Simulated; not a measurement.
# Cu2La2Se2O2, r2SCAN: a self-consistent calculation at fixed positions

Program: an electronic-structure code (development build), plane waves with its own PAW datasets. The cell is strained, with displaced atoms. It was generated, and needn't be a real material.

## Input

Lengths are in Å, energies in eV and positions fractional. Keys for the starting density, mixing and convergence are left out.

```yaml
crystal:
  lattice:
    - [3.915448, 0.032413, 0.058027]
    - [0.032413, 4.059426, 0.021599]
    - [0.125518, 0.046721, 9.18479]
  atoms:
    - { symbol: Cu, position: [0.269456, 0.694288, 0.504672] }
    - { symbol: Cu, position: [0.776195, 0.229392, 0.496741] }
    - { symbol: La, position: [0.27593, 0.175732, 0.135958] }
    - { symbol: La, position: [0.728922, 0.774117, 0.855645] }
    - { symbol: Se, position: [0.29643, 0.279788, 0.649665] }
    - { symbol: Se, position: [0.750023, 0.719584, 0.312937] }
    - { symbol: O, position: [0.209411, 0.783282, 0.971753] }
    - { symbol: O, position: [0.748352, 0.316162, 0.9991] }
kpoints:
  mp_grid: { grid: [5, 5, 2], shift: [0.5, 0.5, 0.0] }
magnetization:
  spin_polarized: true
scf:
  occupations: { method: fermi_dirac }
hamiltonian:
  pseudopotentials: { kind: paw }
  xc: r2scan
basis:
  ecutwfc: 500
```

## Result

- Free energy: -37896.3993 eV per cell, -4737.0499 eV per atom (its zero depends on the PAW datasets)
- Energy extrapolated to zero smearing: -37896.3993 eV per cell
- Valence electrons: 104
- k-points at the start of the run: 26
- Spin: collinear, with every site's spin moment under 0.01 μB

Electrons near each atom are the smooth valence density's integral over a sphere (radii in Å: Cu 1.40, La 1.40, Se 1.40, O 0.95). The spheres may overlap, only waves up to 11 Å⁻¹ are summed, and the values aren't ionic charges.

| Atom | Electrons |
|---|---|
| Cu 1 | 18.70 |
| Cu 2 | 18.56 |
| La 3 | 8.28 |
| La 4 | 8.38 |
| Se 5 | 15.40 |
| Se 6 | 15.18 |
| O 7 | 5.80 |
| O 8 | 5.74 |

Long-wave Fourier components of the smooth valence density, as its integral over the cell times exp(-iG·r), in electrons:

| h k l | d, Å | Re | Im |
|---|---|---|---|
| 0 0 1 | 9.182 | -27.7 | -0.19 |
| 0 0 2 | 4.591 | 28.0 | -1.71 |
| 0 1 0 | 4.059 | -5.73 | 0.06 |
| 1 0 0 | 3.914 | -3.41 | 0.68 |
| 0 1 1 | 3.726 | 18.2 | 2.75 |
| 0 1 -1 | 3.699 | -4.70 | 4.57 |
| 1 0 1 | 3.638 | 15.9 | -0.32 |
| 1 0 -1 | 3.564 | -12.6 | 4.92 |
| 0 0 3 | 3.061 | -7.23 | 10.0 |
| 0 1 2 | 3.056 | -28.3 | -5.70 |
| 0 1 -2 | 3.026 | 23.2 | -5.53 |
| 1 0 2 | 3.021 | -22.8 | -0.85 |
| 1 0 -2 | 2.938 | 27.7 | -8.14 |
| 1 1 0 | 2.840 | 9.77 | 3.04 |

This state isn't known to be the ground state.
